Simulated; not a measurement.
# Al4Ga4, ωPBEh: a self-consistent calculation at fixed positions

Program: an electronic-structure code (development build), plane waves with its own PAW datasets. The cell is a known structure type with other elements put in, at an estimated volume. It was generated, and needn't be a real material.

## Input

Lengths are in Å, energies in eV and positions fractional. Keys for the starting density, mixing and convergence are left out.

```yaml
crystal:
  lattice:
    - [7.262708, 0.0, 0.0]
    - [0.0, 3.514302, 0.0]
    - [0.0, 0.0, 5.240481]
  atoms:
    - { symbol: Al, position: [0.1791, 0.25, 0.3857] }
    - { symbol: Al, position: [0.3209, 0.75, 0.8857] }
    - { symbol: Al, position: [0.6791, 0.25, 0.1143] }
    - { symbol: Al, position: [0.8209, 0.75, 0.6143] }
    - { symbol: Ga, position: [0.5371, 0.25, 0.6269] }
    - { symbol: Ga, position: [0.9629, 0.75, 0.1269] }
    - { symbol: Ga, position: [0.0371, 0.25, 0.8731] }
    - { symbol: Ga, position: [0.4629, 0.75, 0.3731] }
kpoints:
  mp_grid: { grid: [2, 3, 2], shift: [0, 0, 0] }
magnetization:
  spin_polarized: false
scf:
  occupations: { method: fermi_dirac }
hamiltonian:
  pseudopotentials: { kind: paw }
  xc: wpbeh
basis:
  ecutwfc: 420
```

## Result

The hybrid ran on the mesh above. Its free energy and density were then corrected to a 3×5×4 mesh, by adding the change that a PBE run showed between the two meshes.

- Free energy: -17285.0469 eV per cell, -2160.6309 eV per atom (its zero depends on the PAW datasets)
- Valence electrons: 64
- k-points at the start of the run: 8
- Spin: not polarised

Electrons near each atom are the smooth valence density's integral over a sphere (radii in Å: Al 1.40, Ga 1.40). The spheres may overlap, only waves up to 11 Å⁻¹ are summed, and the values aren't ionic charges.

| Atom | Electrons |
|---|---|
| Al 1 | 1.94 |
| Al 2 | 1.94 |
| Al 3 | 1.94 |
| Al 4 | 1.94 |
| Ga 5 | 12.49 |
| Ga 6 | 12.49 |
| Ga 7 | 12.49 |
| Ga 8 | 12.49 |

Long-wave Fourier components of the smooth valence density, as its integral over the cell times exp(-iG·r), in electrons:

| h k l | d, Å | Re | Im |
|---|---|---|---|
| 1 0 1 | 4.250 | 27.3 | 0.00 |
| 1 0 -1 | 4.250 | 27.3 | 0.00 |
| 2 0 0 | 3.631 | 33.5 | 0.00 |
| 2 0 1 | 2.985 | 10.8 | 0.00 |
| 2 0 -1 | 2.985 | -10.8 | 0.00 |
| 0 1 1 | 2.919 | 24.6 | 0.00 |
| 0 1 -1 | 2.919 | -24.6 | 0.00 |
| 1 1 1 | 2.708 | -4.89 | 0.00 |
| 1 1 -1 | 2.708 | -4.89 | 0.00 |
| 1 -1 1 | 2.708 | 4.89 | 0.00 |
| 1 -1 -1 | 2.708 | 4.89 | 0.00 |
| 0 0 2 | 2.620 | -0.70 | 0.00 |
| 2 1 0 | 2.525 | -15.0 | 0.00 |
| 2 -1 0 | 2.525 | 15.0 | 0.00 |

This state isn't known to be the ground state.
